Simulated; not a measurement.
# Si2Ru2Er, r2SCAN: a self-consistent calculation at fixed positions

Program: an electronic-structure code (development build), plane waves with its own PAW datasets. The cell is strained, with displaced atoms. It was generated, and needn't be a real material.

## Input

Lengths are in Å, energies in eV and positions fractional. Keys for the starting density, mixing and convergence are left out.

```yaml
crystal:
  lattice:
    - [-0.033945, 4.161386, -0.036537]
    - [4.029823, -0.033945, 0.116836]
    - [1.85555, 2.108249, -5.09193]
  atoms:
    - { symbol: Si, position: [0.356666, 0.380403, 0.257977] }
    - { symbol: Si, position: [0.635466, 0.616522, 0.75239] }
    - { symbol: Ru, position: [0.746781, 0.24437, 0.506353] }
    - { symbol: Ru, position: [0.256903, 0.727077, 0.502207] }
    - { symbol: Er, position: [0.997233, 0.01434, 0.000926] }
kpoints:
  mp_grid: { grid: [5, 5, 4], shift: [0.5, 0.0, 0.5] }
magnetization:
  spin_polarized: false
scf:
  occupations: { method: fermi_dirac }
  lower_state_search: standard
hamiltonian:
  pseudopotentials: { kind: paw }
  xc: r2scan
basis:
  ecutwfc: 500
```

## Result

- Free energy: -25160.1487 eV per cell, -5032.0297 eV per atom (its zero depends on the PAW datasets)
- Energy extrapolated to zero smearing: -25159.9210 eV per cell
- Valence electrons: 62
- k-points at the start of the run: 50
- Spin: not polarised

Electrons near each atom are the smooth valence density's integral over a sphere (radii in Å: Si 1.40, Ru 1.40, Er 1.40). The spheres may overlap, only waves up to 11 Å⁻¹ are summed, and the values aren't ionic charges.

| Atom | Electrons |
|---|---|
| Si 1 | 3.95 |
| Si 2 | 3.87 |
| Ru 3 | 15.42 |
| Ru 4 | 15.45 |
| Er 5 | 19.91 |

Long-wave Fourier components of the smooth valence density, as its integral over the cell times exp(-iG·r), in electrons:

| h k l | d, Å | Re | Im |
|---|---|---|---|
| 0 0 1 | 5.125 | -8.31 | 0.61 |
| 1 0 1 | 3.878 | 14.3 | 0.21 |
| 1 0 0 | 3.833 | 13.5 | 0.24 |
| 0 1 0 | 3.820 | 12.5 | -1.65 |
| 0 1 1 | 3.676 | 15.5 | -1.43 |
| 1 -1 0 | 2.916 | -2.55 | 3.49 |
| 1 1 1 | 2.870 | -2.59 | -2.07 |
| 0 1 -1 | 2.680 | 15.2 | -1.01 |
| 1 0 2 | 2.663 | 14.3 | 0.04 |
| 1 0 -1 | 2.619 | 15.0 | 0.38 |
| 1 -1 1 | 2.594 | 29.6 | -0.81 |
| 0 0 2 | 2.563 | 27.9 | -0.94 |
| 1 1 0 | 2.535 | 28.9 | 0.34 |
| 0 1 2 | 2.535 | 12.4 | -1.41 |

This state isn't known to be the ground state.
